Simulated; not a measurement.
# Te4Hf2, a composed functional: a self-consistent calculation at fixed positions

Program: an electronic-structure code (development build), plane waves with its own PAW datasets. The cell is a known structure type with other elements put in, at an estimated volume. It was generated, and needn't be a real material.

## Input

Lengths are in Å, energies in eV and positions fractional. Keys for the starting density, mixing and convergence are left out.

```yaml
crystal:
  lattice:
    - [4.422842, 0.0, 0.0]
    - [2.211421, -8.774619, 0.0]
    - [0.0, 0.0, -4.385503]
  atoms:
    - { symbol: Te, position: [0.441, 0.118, 0.75] }
    - { symbol: Te, position: [0.559, 0.882, 0.25] }
    - { symbol: Hf, position: [0.106, 0.788, 0.75] }
    - { symbol: Hf, position: [0.894, 0.212, 0.25] }
    - { symbol: Te, position: [0.75, 0.5, 0.75] }
    - { symbol: Te, position: [0.25, 0.5, 0.25] }
kpoints:
  mp_grid: { grid: [4, 2, 4], shift: [0.0, 0.5, 0.5] }
magnetization:
  spin_polarized: false
scf:
  occupations: { method: fermi_dirac }
  lower_state_search: "off"
hamiltonian:
  pseudopotentials: { kind: paw }
  xc: { exchange: pbe, correlation: lyp }
basis:
  ecutwfc: 420
```

## Result

- Free energy: -59321.1984 eV per cell, -9886.8664 eV per atom (its zero depends on the PAW datasets)
- Energy extrapolated to zero smearing: -59321.1016 eV per cell
- Valence electrons: 116
- k-points at the start of the run: 8
- Spin: not polarised

Electrons near each atom are the smooth valence density's integral over a sphere (radii in Å: Te 1.40, Hf 1.40). The spheres may overlap, only waves up to 11 Å⁻¹ are summed, and the values aren't ionic charges.

| Atom | Electrons |
|---|---|
| Te 1 | 14.16 |
| Te 2 | 14.16 |
| Hf 3 | 23.65 |
| Hf 4 | 23.65 |
| Te 5 | 14.10 |
| Te 6 | 14.10 |

Long-wave Fourier components of the smooth valence density, as its integral over the cell times exp(-iG·r), in electrons:

| h k l | d, Å | Re | Im |
|---|---|---|---|
| 0 1 0 | 8.775 | 3.79 | 0.00 |
| 0 2 0 | 4.387 | -10.9 | 0.00 |
| 1 0 0 | 4.289 | 10.2 | 0.00 |
| 1 1 0 | 4.289 | 10.2 | 0.00 |
| 0 1 1 | 3.923 | -23.4 | 0.00 |
| 0 1 -1 | 3.923 | 23.4 | 0.00 |
| 1 2 0 | 3.528 | -25.2 | 0.00 |
| 1 -1 0 | 3.528 | -25.3 | 0.00 |
| 0 2 1 | 3.102 | 3.14 | 0.00 |
| 0 2 -1 | 3.102 | -3.14 | 0.00 |
| 1 0 1 | 3.066 | 9.37 | 0.00 |
| 1 0 -1 | 3.066 | -9.37 | 0.00 |
| 1 1 1 | 3.066 | -9.37 | 0.00 |
| 1 1 -1 | 3.066 | 9.37 | 0.00 |

This state isn't known to be the ground state.
